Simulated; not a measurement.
# Bi2Sn2O8, r2SCAN: a self-consistent calculation at fixed positions

Program: an electronic-structure code (development build), plane waves with its own PAW datasets. The cell is a known structure type with other elements put in, at an estimated volume. It was generated, and needn't be a real material.

## Input

Lengths are in Å, energies in eV and positions fractional. Keys for the starting density, mixing and convergence are left out.

```yaml
crystal:
  lattice:
    - [0.0, 4.862164, 0.0]
    - [5.433656, 0.0, 0.0]
    - [-1.58132, 2.431082, -5.782382]
  atoms:
    - { symbol: Bi, position: [0.7625, 0.75, 0.5] }
    - { symbol: Bi, position: [0.2375, 0.25, 0.5] }
    - { symbol: Sn, position: [0.0, 0.0, 0.0] }
    - { symbol: Sn, position: [0.5, 0.5, 0.0] }
    - { symbol: O, position: [0.996, 0.966, 0.69] }
    - { symbol: O, position: [0.186, 0.534, 0.31] }
    - { symbol: O, position: [0.004, 0.034, 0.31] }
    - { symbol: O, position: [0.814, 0.466, 0.69] }
    - { symbol: O, position: [0.354, 0.178, 0.876] }
    - { symbol: O, position: [0.73, 0.322, 0.124] }
    - { symbol: O, position: [0.646, 0.822, 0.124] }
    - { symbol: O, position: [0.27, 0.678, 0.876] }
kpoints:
  mp_grid: { grid: [4, 4, 3], shift: [0.0, 0.5, 0.0] }
magnetization:
  spin_polarized: false
scf:
  occupations: { method: gaussian, width: 0.2867 }
  lower_state_search: "off"
hamiltonian:
  pseudopotentials: { kind: paw }
  xc: r2scan
basis:
  ecutwfc: 500
```

## Result

- Free energy: -41441.6722 eV per cell, -3453.4727 eV per atom (its zero depends on the PAW datasets)
- Energy extrapolated to zero smearing: -41441.4911 eV per cell
- Valence electrons: 106
- k-points at the start of the run: 24
- Spin: not polarised

Electrons near each atom are the smooth valence density's integral over a sphere (radii in Å: Bi 1.40, Sn 1.40, O 0.95). The spheres may overlap, only waves up to 11 Å⁻¹ are summed, and the values aren't ionic charges.

| Atom | Electrons |
|---|---|
| Bi 1 | 12.73 |
| Bi 2 | 12.73 |
| Sn 3 | 13.21 |
| Sn 4 | 13.21 |
| O 5 | 5.78 |
| O 6 | 5.78 |
| O 7 | 5.78 |
| O 8 | 5.78 |
| O 9 | 5.74 |
| O 10 | 5.74 |
| O 11 | 5.74 |
| O 12 | 5.74 |

Long-wave Fourier components of the smooth valence density, as its integral over the cell times exp(-iG·r), in electrons:

| h k l | d, Å | Re | Im |
|---|---|---|---|
| 0 0 1 | 5.782 | 6.78 | 0.00 |
| 1 0 0 | 4.482 | 8.63 | 0.00 |
| 1 0 1 | 4.482 | -8.63 | 0.00 |
| 1 1 0 | 3.593 | 7.55 | 0.00 |
| 1 -1 1 | 3.593 | 7.55 | 0.00 |
| 1 1 1 | 3.246 | 33.9 | 0.00 |
| 1 -1 0 | 3.246 | 33.9 | 0.00 |
| 1 0 2 | 3.021 | 13.9 | 0.00 |
| 1 0 -1 | 3.021 | -13.9 | 0.00 |
| 0 0 2 | 2.891 | 18.0 | 0.00 |
| 1 1 -1 | 2.888 | 24.9 | 0.00 |
| 1 -1 2 | 2.888 | 24.9 | 0.00 |
| 0 2 -1 | 2.666 | 12.7 | 0.00 |
| 0 2 0 | 2.621 | 5.62 | 0.00 |

This state isn't known to be the ground state.
